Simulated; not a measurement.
# YPb5, LDA: a self-consistent calculation at fixed positions

Program: an electronic-structure code (development build), plane waves with its own PAW datasets. The cell is a known structure type with other elements put in, at an estimated volume. It was generated, and needn't be a real material.

## Input

Lengths are in Å, energies in eV and positions fractional. Keys for the starting density, mixing and convergence are left out.

```yaml
crystal:
  lattice:
    - [3.200712, 5.543795, 0.0]
    - [-3.200712, 5.543795, 0.0]
    - [0.0, 0.0, 5.077923]
  atoms:
    - { symbol: "Y", position: [0.0, 0.0, 0.0] }
    - { symbol: Pb, position: [0.5, 0.5, 0.5] }
    - { symbol: Pb, position: [0.5, 0.0, 0.5] }
    - { symbol: Pb, position: [0.0, 0.5, 0.5] }
    - { symbol: Pb, position: [0.3333, 0.3334, 0.0] }
    - { symbol: Pb, position: [0.6666, 0.6667, 0.0] }
kpoints:
  mp_grid: { grid: [3, 3, 4], shift: [0.0, 0.0, 0.0] }
magnetization:
  spin_polarized: false
scf:
  occupations: { method: cold, width: 0.012 }
  lower_state_search: "off"
hamiltonian:
  pseudopotentials: { kind: paw }
  xc: lda
basis:
  ecutwfc: 420
```

## Result

- Free energy: -61756.6147 eV per cell, -10292.7691 eV per atom (its zero depends on the PAW datasets)
- Energy extrapolated to zero smearing: -61756.6144 eV per cell
- Valence electrons: 81
- k-points at the start of the run: 12
- Spin: not polarised

Electrons near each atom are the smooth valence density's integral over a sphere (radii in Å: Y 1.40, Pb 1.40). The spheres may overlap, only waves up to 11 Å⁻¹ are summed, and the values aren't ionic charges.

| Atom | Electrons |
|---|---|
| Y 1 | 8.66 |
| Pb 2 | 12.11 |
| Pb 3 | 12.11 |
| Pb 4 | 12.11 |
| Pb 5 | 12.13 |
| Pb 6 | 12.13 |

Long-wave Fourier components of the smooth valence density, as its integral over the cell times exp(-iG·r), in electrons:

| h k l | d, Å | Re | Im |
|---|---|---|---|
| 0 1 0 | 5.544 | -14.4 | 0.00 |
| 1 0 0 | 5.544 | -14.4 | 0.00 |
| 1 1 0 | 5.544 | -14.4 | 0.00 |
| 0 0 1 | 5.078 | -2.93 | 0.00 |
| 0 1 1 | 3.744 | 6.36 | 0.00 |
| 0 1 -1 | 3.744 | 6.36 | 0.00 |
| 1 0 1 | 3.744 | 6.36 | 0.00 |
| 1 0 -1 | 3.744 | 6.36 | 0.00 |
| 1 1 1 | 3.744 | 6.36 | 0.00 |
| 1 1 -1 | 3.744 | 6.36 | 0.00 |
| 1 -1 0 | 3.201 | 13.4 | 0.01 |
| 1 2 0 | 3.201 | 13.4 | 0.00 |
| 2 1 0 | 3.201 | 13.4 | 0.00 |
| 0 2 0 | 2.772 | 18.3 | 0.00 |

This state isn't known to be the ground state.
